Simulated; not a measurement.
# As8Zn8, r2SCAN: a self-consistent calculation at fixed positions

Program: an electronic-structure code (development build), plane waves with its own PAW datasets. The cell matches entry 4340531 of the Crystallography Open Database, at 1.029 times its volume per atom.

## Input

Lengths are in Å, energies in eV and positions fractional. Keys for the starting density, mixing and convergence are left out.

```yaml
crystal:
  lattice:
    - [5.71540699, 0.0, 0.0]
    - [0.0, 7.34773134, 0.0]
    - [0.0, 0.0, 7.63296152]
  atoms:
    - { symbol: As, position: [0.13827, 0.07273, 0.10086] }
    - { symbol: As, position: [0.36173, 0.92727, 0.60086] }
    - { symbol: As, position: [0.63827, 0.42727, 0.89914] }
    - { symbol: As, position: [0.86173, 0.57273, 0.39914] }
    - { symbol: As, position: [0.86173, 0.92727, 0.89914] }
    - { symbol: As, position: [0.63827, 0.07273, 0.39914] }
    - { symbol: As, position: [0.36173, 0.57273, 0.10086] }
    - { symbol: As, position: [0.13827, 0.42727, 0.60086] }
    - { symbol: Zn, position: [0.54016, 0.61934, 0.63509] }
    - { symbol: Zn, position: [0.95984, 0.38066, 0.13509] }
    - { symbol: Zn, position: [0.04016, 0.88066, 0.36491] }
    - { symbol: Zn, position: [0.45984, 0.11934, 0.86491] }
    - { symbol: Zn, position: [0.45984, 0.38066, 0.36491] }
    - { symbol: Zn, position: [0.04016, 0.61934, 0.86491] }
    - { symbol: Zn, position: [0.95984, 0.11934, 0.63509] }
    - { symbol: Zn, position: [0.54016, 0.88066, 0.13509] }
kpoints:
  mp_grid: { grid: [3, 3, 3], shift: [0.0, 0.5, 0.5] }
magnetization:
  spin_polarized: false
scf:
  occupations: { method: cold, width: 0.0458 }
  lower_state_search: "off"
hamiltonian:
  pseudopotentials: { kind: paw }
  xc: r2scan
basis:
  ecutwfc: 500
```

## Result

- Free energy: -65525.0850 eV per cell, -4095.3178 eV per atom (its zero depends on the PAW datasets)
- Energy extrapolated to zero smearing: -65525.0850 eV per cell
- Valence electrons: 216
- k-points at the start of the run: 8
- Spin: not polarised

Electrons near each atom are the smooth valence density's integral over a sphere (radii in Å: As 1.40, Zn 1.40). The spheres may overlap, only waves up to 11 Å⁻¹ are summed, and the values aren't ionic charges.

| Atom | Electrons |
|---|---|
| As 1 | 14.18 |
| As 2 | 14.18 |
| As 3 | 14.18 |
| As 4 | 14.18 |
| As 5 | 14.18 |
| As 6 | 14.18 |
| As 7 | 14.18 |
| As 8 | 14.18 |
| Zn 9 | 11.25 |
| Zn 10 | 11.25 |
| Zn 11 | 11.25 |
| Zn 12 | 11.25 |
| Zn 13 | 11.25 |
| Zn 14 | 11.25 |
| Zn 15 | 11.25 |
| Zn 16 | 11.25 |

Long-wave Fourier components of the smooth valence density, as its integral over the cell times exp(-iG·r), in electrons:

| h k l | d, Å | Re | Im |
|---|---|---|---|
| 1 1 1 | 3.884 | 7.74 | 0.00 |
| 1 1 -1 | 3.884 | 7.74 | 0.00 |
| 1 -1 1 | 3.884 | 7.74 | 0.00 |
| 1 -1 -1 | 3.884 | 7.74 | 0.00 |
| 0 0 2 | 3.817 | 18.0 | 0.00 |
| 0 2 0 | 3.674 | 60.6 | 0.00 |
| 0 2 1 | 3.310 | 12.9 | 0.00 |
| 0 2 -1 | 3.310 | -12.9 | 0.00 |
| 1 0 2 | 3.174 | -43.8 | 0.00 |
| 1 0 -2 | 3.174 | 43.8 | 0.00 |
| 1 1 2 | 2.914 | -65.0 | 0.00 |
| 1 1 -2 | 2.914 | 65.0 | 0.00 |
| 1 -1 2 | 2.914 | 65.0 | 0.00 |
| 1 -1 -2 | 2.914 | -65.0 | 0.00 |

This state isn't known to be the ground state.
